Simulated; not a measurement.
# I4Cl4O8, r2SCAN: a self-consistent calculation at fixed positions

Program: an electronic-structure code (development build), plane waves with its own PAW datasets. The cell is a known structure type with other elements put in, then strained and with its atoms displaced. It was generated, and needn't be a real material.

## Input

Lengths are in Å, energies in eV and positions fractional. Keys for the starting density, mixing and convergence are left out.

```yaml
crystal:
  lattice:
    - [5.868406, -0.022279, 0.001365]
    - [-0.0232, 6.092168, 0.017189]
    - [0.001929, 0.023325, 8.255391]
  atoms:
    - { symbol: I, position: [0.212723, 0.602119, 0.16358] }
    - { symbol: I, position: [0.2893, 0.396914, 0.663687] }
    - { symbol: I, position: [0.701659, 0.897718, 0.838511] }
    - { symbol: I, position: [0.789553, 0.112713, 0.334164] }
    - { symbol: Cl, position: [0.358308, 0.319651, 0.087348] }
    - { symbol: Cl, position: [0.136597, 0.673328, 0.585779] }
    - { symbol: Cl, position: [0.868262, 0.175206, 0.912459] }
    - { symbol: Cl, position: [0.635361, 0.818981, 0.41696] }
    - { symbol: O, position: [0.939025, 0.445155, 0.23773] }
    - { symbol: O, position: [0.556647, 0.555474, 0.744828] }
    - { symbol: O, position: [0.432154, 0.062166, 0.755454] }
    - { symbol: O, position: [0.059709, 0.943405, 0.257676] }
    - { symbol: O, position: [0.105922, 0.662947, 0.951067] }
    - { symbol: O, position: [0.391834, 0.337909, 0.449612] }
    - { symbol: O, position: [0.595304, 0.842957, 0.046613] }
    - { symbol: O, position: [0.897169, 0.160975, 0.549456] }
kpoints:
  mp_grid: { grid: [3, 3, 2], shift: [0.5, 0.0, 0.0] }
magnetization:
  spin_polarized: false
scf:
  occupations: { method: fermi_dirac, width: 0.1394 }
  lower_state_search: "off"
hamiltonian:
  pseudopotentials: { kind: paw }
  xc: r2scan
basis:
  ecutwfc: 500
```

## Result

- Free energy: -38970.8983 eV per cell, -2435.6811 eV per atom (its zero depends on the PAW datasets)
- Energy extrapolated to zero smearing: -38970.8982 eV per cell
- Valence electrons: 144
- k-points at the start of the run: 10
- Spin: not polarised

Electrons near each atom are the smooth valence density's integral over a sphere (radii in Å: I 1.40, Cl 1.28, O 0.95). The spheres may overlap, only waves up to 11 Å⁻¹ are summed, and the values aren't ionic charges.

| Atom | Electrons |
|---|---|
| I 1 | 15.51 |
| I 2 | 15.55 |
| I 3 | 15.53 |
| I 4 | 15.33 |
| Cl 5 | 6.50 |
| Cl 6 | 6.52 |
| Cl 7 | 6.49 |
| Cl 8 | 6.41 |
| O 9 | 5.62 |
| O 10 | 5.62 |
| O 11 | 5.59 |
| O 12 | 5.58 |
| O 13 | 5.62 |
| O 14 | 5.62 |
| O 15 | 5.66 |
| O 16 | 5.60 |

Long-wave Fourier components of the smooth valence density, as its integral over the cell times exp(-iG·r), in electrons:

| h k l | d, Å | Re | Im |
|---|---|---|---|
| 0 0 1 | 8.255 | 0.43 | -0.04 |
| 0 1 0 | 6.092 | -0.51 | -1.02 |
| 1 0 0 | 5.868 | -0.74 | -1.31 |
| 0 1 1 | 4.915 | 0.20 | 18.0 |
| 0 1 -1 | 4.889 | 1.04 | 17.3 |
| 1 0 1 | 4.784 | 0.04 | -19.3 |
| 1 0 -1 | 4.782 | -0.77 | 19.2 |
| 1 -1 0 | 4.242 | -0.96 | 44.2 |
| 1 1 0 | 4.210 | -0.10 | 42.3 |
| 0 0 2 | 4.128 | -17.3 | -0.16 |
| 1 -1 -1 | 3.779 | -9.05 | -15.9 |
| 1 -1 1 | 3.768 | -9.58 | 16.9 |
| 1 1 1 | 3.757 | -9.12 | -16.8 |
| 1 1 -1 | 3.744 | -9.07 | 16.6 |

This state isn't known to be the ground state.
